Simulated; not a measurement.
# Al2Ce2, r2SCAN +U: a self-consistent calculation at fixed positions

Program: an electronic-structure code (development build), plane waves with its own PAW datasets. The cell is a known structure type with other elements put in, at an estimated volume. It was generated, and needn't be a real material.

## Input

Lengths are in Å, energies in eV and positions fractional. Keys for the starting density, mixing and convergence are left out.

```yaml
crystal:
  lattice:
    - [3.7384257, 0.0, 0.0]
    - [0.0, 7.4768514, 0.0]
    - [0.0, 0.0, 3.7384257]
  atoms:
    - { symbol: Al, position: [0.0, 0.0, 0.0] }
    - { symbol: Al, position: [0.0, 0.5, 0.0] }
    - { symbol: Ce, position: [0.5, 0.25, 0.5] }
    - { symbol: Ce, position: [0.5, 0.75, 0.5] }
kpoints:
  mp_grid: { grid: [5, 3, 5], shift: [0.0, 0.0, 0.0] }
magnetization:
  spin_polarized: true
scf:
  occupations: { method: tetrahedron }
hamiltonian:
  pseudopotentials: { kind: paw }
  xc: r2scan
  hubbard:
    projectors: all-electron-ortho-atomic
    sites: [{ species: Ce, l: f, u_eff: 4.64 }]
basis:
  ecutwfc: 500
```

## Result

- Free energy: -14260.8239 eV per cell, -3565.2060 eV per atom (its zero depends on the PAW datasets)
- Valence electrons: 30
- k-points at the start of the run: 38 (the crystal's symmetry wasn't imposed)
- Spin: collinear
- Total spin moment of the cell: about 2.0 μB

Electrons near each atom are the smooth valence density's integral over a sphere (radii in Å: Al 1.40, Ce 1.40). The spheres may overlap, only waves up to 11 Å⁻¹ are summed, and the values aren't ionic charges. The spin moments are the program's own, from other spheres that don't overlap.

| Atom | Electrons | Spin moment, μB |
|---|---|---|
| Al 1 | 1.94 | 0.00 |
| Al 2 | 1.94 | 0.00 |
| Ce 3 | 9.34 | 0.97 |
| Ce 4 | 9.34 | 0.97 |

Long-wave Fourier components of the smooth valence density, as its integral over the cell times exp(-iG·r), in electrons:

| h k l | d, Å | Re | Im |
|---|---|---|---|
| 0 0 1 | 3.738 | -10.3 | 0.00 |
| 0 2 0 | 3.738 | -10.3 | 0.00 |
| 1 0 0 | 3.738 | -10.3 | 0.00 |
| 0 2 1 | 2.643 | 7.46 | 0.00 |
| 0 2 -1 | 2.643 | 7.46 | 0.00 |
| 1 0 1 | 2.643 | 7.46 | 0.00 |
| 1 0 -1 | 2.643 | 7.46 | 0.00 |
| 1 2 0 | 2.643 | 7.46 | 0.00 |
| 1 -2 0 | 2.643 | 7.46 | 0.00 |
| 1 2 1 | 2.158 | -4.62 | 0.00 |
| 1 2 -1 | 2.158 | -4.62 | 0.00 |
| 1 -2 1 | 2.158 | -4.62 | 0.00 |
| 1 -2 -1 | 2.158 | -4.62 | 0.00 |
| 0 0 2 | 1.869 | 1.92 | 0.00 |

This state isn't known to be the ground state. An open f shell has many self-consistent states, and a run often ends in a higher one.
